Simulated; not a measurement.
# Ge2Nb6, HSE06: a self-consistent calculation at fixed positions

Program: an electronic-structure code (development build), plane waves with its own PAW datasets. The cell matches entry 4124630 of the Crystallography Open Database, at 1.021 times its volume per atom.

## Input

Lengths are in Å, energies in eV and positions fractional. Keys for the starting density, mixing and convergence are left out.

```yaml
crystal:
  lattice:
    - [5.204049, 0.0, 0.0]
    - [0.0, 5.204049, 0.0]
    - [0.0, 0.0, 5.204049]
  atoms:
    - { symbol: Ge, position: [0.0, 0.0, 0.0] }
    - { symbol: Ge, position: [0.5, 0.5, 0.5] }
    - { symbol: Nb, position: [0.25, 0.0, 0.5] }
    - { symbol: Nb, position: [0.5, 0.75, 0.0] }
    - { symbol: Nb, position: [0.75, 0.0, 0.5] }
    - { symbol: Nb, position: [0.5, 0.25, 0.0] }
    - { symbol: Nb, position: [0.0, 0.5, 0.75] }
    - { symbol: Nb, position: [0.0, 0.5, 0.25] }
kpoints:
  mp_grid: { grid: [2, 2, 2], shift: [0, 0, 0] }
magnetization:
  spin_polarized: false
scf:
  occupations: { method: gaussian, width: 0.1188 }
hamiltonian:
  pseudopotentials: { kind: paw }
  xc: hse06
basis:
  ecutwfc: 420
```

## Result

The hybrid ran on the mesh above. Its free energy and density were then corrected to a 4×4×4 mesh, by adding the change that a PBE run showed between the two meshes.

- Free energy: -35920.1536 eV per cell, -4490.0192 eV per atom (its zero depends on the PAW datasets)
- Valence electrons: 106
- k-points at the start of the run: 4
- Spin: not polarised

Electrons near each atom are the smooth valence density's integral over a sphere (radii in Å: Ge 1.40, Nb 1.40). The spheres may overlap, only waves up to 11 Å⁻¹ are summed, and the values aren't ionic charges.

| Atom | Electrons |
|---|---|
| Ge 1 | 13.12 |
| Ge 2 | 13.12 |
| Nb 3 | 11.38 |
| Nb 4 | 11.38 |
| Nb 5 | 11.38 |
| Nb 6 | 11.38 |
| Nb 7 | 11.38 |
| Nb 8 | 11.38 |

Long-wave Fourier components of the smooth valence density, as its integral over the cell times exp(-iG·r), in electrons:

| h k l | d, Å | Re | Im |
|---|---|---|---|
| 0 1 1 | 3.680 | 4.92 | 0.00 |
| 0 1 -1 | 3.680 | 4.92 | 0.00 |
| 1 0 1 | 3.680 | 4.92 | 0.00 |
| 1 0 -1 | 3.680 | 4.92 | 0.00 |
| 1 1 0 | 3.680 | 4.92 | 0.00 |
| 1 -1 0 | 3.680 | 4.92 | 0.00 |
| 0 0 2 | 2.602 | 29.2 | 0.00 |
| 0 2 0 | 2.602 | 29.2 | 0.00 |
| 2 0 0 | 2.602 | 29.2 | 0.00 |
| 0 1 2 | 2.327 | 19.0 | 0.00 |
| 0 1 -2 | 2.327 | 19.0 | 0.00 |
| 0 2 1 | 2.327 | -19.0 | 0.00 |
| 0 2 -1 | 2.327 | -19.0 | 0.00 |
| 1 0 2 | 2.327 | -19.0 | 0.00 |

This state isn't known to be the ground state.
